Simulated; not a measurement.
# NbFe2V, PBE: a self-consistent calculation at fixed positions

Program: an electronic-structure code (development build), plane waves with its own PAW datasets. The cell is a known structure type with other elements put in, then strained and with its atoms displaced. It was generated, and needn't be a real material.

## Input

Lengths are in Å, energies in eV and positions fractional. Keys for the starting density, mixing and convergence are left out.

```yaml
crystal:
  lattice:
    - [0.047995, 2.797514, 2.87573]
    - [2.854267, 0.044401, 2.879324]
    - [2.886149, 2.83299, 0.01252]
  atoms:
    - { symbol: Nb, position: [0.467125, 0.521549, 0.531022] }
    - { symbol: Fe, position: [0.250122, 0.251866, 0.244093] }
    - { symbol: Fe, position: [0.746968, 0.737233, 0.778139] }
    - { symbol: V, position: [0.013744, 0.977034, 0.016332] }
kpoints:
  mp_grid: { grid: [6, 6, 6], shift: [0.0, 0.0, 0.0] }
magnetization:
  spin_polarized: false
scf:
  occupations: { method: gaussian, width: 0.036 }
  lower_state_search: "off"
hamiltonian:
  pseudopotentials: { kind: paw }
  xc: pbe
basis:
  ecutwfc: 420
```

## Result

- Free energy: -16424.7014 eV per cell, -4106.1753 eV per atom (its zero depends on the PAW datasets)
- Energy extrapolated to zero smearing: -16424.6986 eV per cell
- Valence electrons: 58
- k-points at the start of the run: 112
- Spin: not polarised

Electrons near each atom are the smooth valence density's integral over a sphere (radii in Å: Nb 1.40, Fe 1.40, V 1.40). The spheres may overlap, only waves up to 11 Å⁻¹ are summed, and the values aren't ionic charges.

| Atom | Electrons |
|---|---|
| Nb 1 | 12.12 |
| Fe 2 | 16.63 |
| Fe 3 | 16.62 |
| V 4 | 12.93 |

Long-wave Fourier components of the smooth valence density, as its integral over the cell times exp(-iG·r), in electrons:

| h k l | d, Å | Re | Im |
|---|---|---|---|
| 1 1 1 | 3.316 | 0.18 | 0.57 |
| 0 0 1 | 3.296 | 4.08 | 0.37 |
| 0 1 0 | 3.246 | 0.28 | 2.26 |
| 1 0 0 | 3.241 | 1.31 | -2.31 |
| 1 1 0 | 2.871 | -7.78 | -0.03 |
| 0 1 1 | 2.845 | -8.12 | -0.98 |
| 1 0 1 | 2.792 | -7.81 | -0.09 |
| 1 2 1 | 2.027 | 26.3 | -0.27 |
| 1 1 2 | 2.022 | 25.8 | -3.62 |
| 1 0 -1 | 2.015 | 25.8 | 2.87 |
| 2 1 1 | 2.005 | 26.1 | -0.73 |
| 0 1 -1 | 1.999 | 25.6 | 3.32 |
| 1 -1 0 | 1.965 | 25.2 | -0.49 |
| 2 2 1 | 1.734 | 1.89 | 0.19 |

This state isn't known to be the ground state.
